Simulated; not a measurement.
# CsCdCl3, PBE with spin-orbit coupling: a self-consistent calculation at fixed positions

Program: an electronic-structure code (development build), plane waves with its own PAW datasets. The cell matches entry 1010123 of the Crystallography Open Database, at 0.984 times its volume per atom.

## Input

Lengths are in Å, energies in eV and positions fractional. Keys for the starting density, mixing and convergence are left out.

```yaml
crystal:
  lattice:
    - [5.172317, 0.0, 0.0]
    - [0.0, 5.172317, 0.0]
    - [0.0, 0.0, 5.172317]
  atoms:
    - { symbol: Cs, position: [0.0, 0.0, 0.0] }
    - { symbol: Cd, position: [0.5, 0.5, 0.5] }
    - { symbol: Cl, position: [0.0, 0.5, 0.5] }
    - { symbol: Cl, position: [0.5, 0.0, 0.5] }
    - { symbol: Cl, position: [0.5, 0.5, 0.0] }
kpoints:
  mp_grid: { grid: [4, 4, 4], shift: [0.5, 0.5, 0.5] }
magnetization:
  noncollinear: true
  spin_orbit: true
scf:
  occupations: { method: fermi_dirac }
hamiltonian:
  pseudopotentials: { kind: paw_fr }
  xc: pbe
basis:
  ecutwfc: 420
```

## Result

- Free energy: -17178.0156 eV per cell, -3435.6031 eV per atom (its zero depends on the PAW datasets)
- Energy extrapolated to zero smearing: -17178.0156 eV per cell
- Valence electrons: 50
- k-points at the start of the run: 4
- Spin: spinor wavefunctions, with every site's spin moment under 0.01 μB

Electrons near each atom are the smooth valence density's integral over a sphere (radii in Å: Cs 1.40, Cd 1.40, Cl 1.28). The spheres may overlap, only waves up to 11 Å⁻¹ are summed, and the values aren't ionic charges.

| Atom | Electrons |
|---|---|
| Cs 1 | 6.69 |
| Cd 2 | 18.64 |
| Cl 3 | 6.25 |
| Cl 4 | 6.25 |
| Cl 5 | 6.25 |

Long-wave Fourier components of the smooth valence density, as its integral over the cell times exp(-iG·r), in electrons:

| h k l | d, Å | Re | Im |
|---|---|---|---|
| 0 0 1 | 5.172 | -16.7 | 0.00 |
| 0 1 0 | 5.172 | -16.7 | 0.00 |
| 1 0 0 | 5.172 | -16.7 | 0.00 |
| 0 1 1 | 3.657 | 14.6 | 0.00 |
| 0 1 -1 | 3.657 | 14.6 | 0.00 |
| 1 0 1 | 3.657 | 14.6 | 0.00 |
| 1 0 -1 | 3.657 | 14.6 | 0.00 |
| 1 1 0 | 3.657 | 14.6 | 0.00 |
| 1 -1 0 | 3.657 | 14.6 | 0.00 |
| 1 1 1 | 2.986 | 0.12 | 0.00 |
| 1 1 -1 | 2.986 | 0.12 | 0.00 |
| 1 -1 1 | 2.986 | 0.12 | 0.00 |
| 1 -1 -1 | 2.986 | 0.12 | 0.00 |
| 0 0 2 | 2.586 | 22.4 | 0.00 |

This state isn't known to be the ground state.
